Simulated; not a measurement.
# SrHSiGa, PBE: a self-consistent calculation at fixed positions

Program: an electronic-structure code (development build), plane waves with its own PAW datasets. The cell is a known structure type with other elements put in, then strained and with its atoms displaced. It was generated, and needn't be a real material.

## Input

Lengths are in Å, energies in eV and positions fractional. Keys for the starting density, mixing and convergence are left out.

```yaml
crystal:
  lattice:
    - [4.26275, -0.024859, 0.028178]
    - [-2.152904, 3.649633, -0.012984]
    - [0.033163, 0.001502, 4.914174]
  atoms:
    - { symbol: Sr, position: [0.01207, 0.015232, 0.99369] }
    - { symbol: H, position: [0.655769, 0.330234, 0.905719] }
    - { symbol: Si, position: [0.331854, 0.680491, 0.432882] }
    - { symbol: Ga, position: [0.671468, 0.332486, 0.558748] }
kpoints:
  mp_grid: { grid: [5, 5, 4], shift: [0.0, 0.5, 0.5] }
magnetization:
  spin_polarized: false
scf:
  occupations: { method: fermi_dirac }
  lower_state_search: "off"
hamiltonian:
  pseudopotentials: { kind: paw }
  xc: pbe
basis:
  ecutwfc: 420
```

## Result

- Free energy: -7980.5339 eV per cell, -1995.1335 eV per atom (its zero depends on the PAW datasets)
- Energy extrapolated to zero smearing: -7980.5333 eV per cell
- Valence electrons: 28
- k-points at the start of the run: 50
- Spin: not polarised

Electrons near each atom are the smooth valence density's integral over a sphere (radii in Å: Sr 1.40, H 0.66, Si 1.40, Ga 1.40). The spheres may overlap, only waves up to 11 Å⁻¹ are summed, and the values aren't ionic charges.

| Atom | Electrons |
|---|---|
| Sr 1 | 8.06 |
| H 2 | 0.69 |
| Si 3 | 3.30 |
| Ga 4 | 12.25 |

Long-wave Fourier components of the smooth valence density, as its integral over the cell times exp(-iG·r), in electrons:

| h k l | d, Å | Re | Im |
|---|---|---|---|
| 0 0 1 | 4.914 | -4.86 | 3.71 |
| 1 -1 0 | 3.696 | -1.06 | -7.65 |
| 1 0 0 | 3.659 | -0.45 | 7.49 |
| 0 1 0 | 3.637 | -0.49 | -8.31 |
| 1 -1 1 | 2.970 | 12.8 | 4.48 |
| 1 0 1 | 2.951 | 5.04 | -7.79 |
| 1 -1 -1 | 2.938 | 5.73 | 7.38 |
| 0 1 1 | 2.924 | 12.2 | 4.08 |
| 0 1 -1 | 2.922 | 5.10 | 6.92 |
| 1 0 -1 | 2.918 | 12.0 | -5.07 |
| 0 0 2 | 2.457 | 9.95 | -4.27 |
| 2 -1 0 | 2.131 | 10.5 | -0.55 |
| 1 -2 0 | 2.118 | 10.5 | 0.04 |
| 1 1 0 | 2.097 | 10.3 | -0.58 |

This state isn't known to be the ground state.
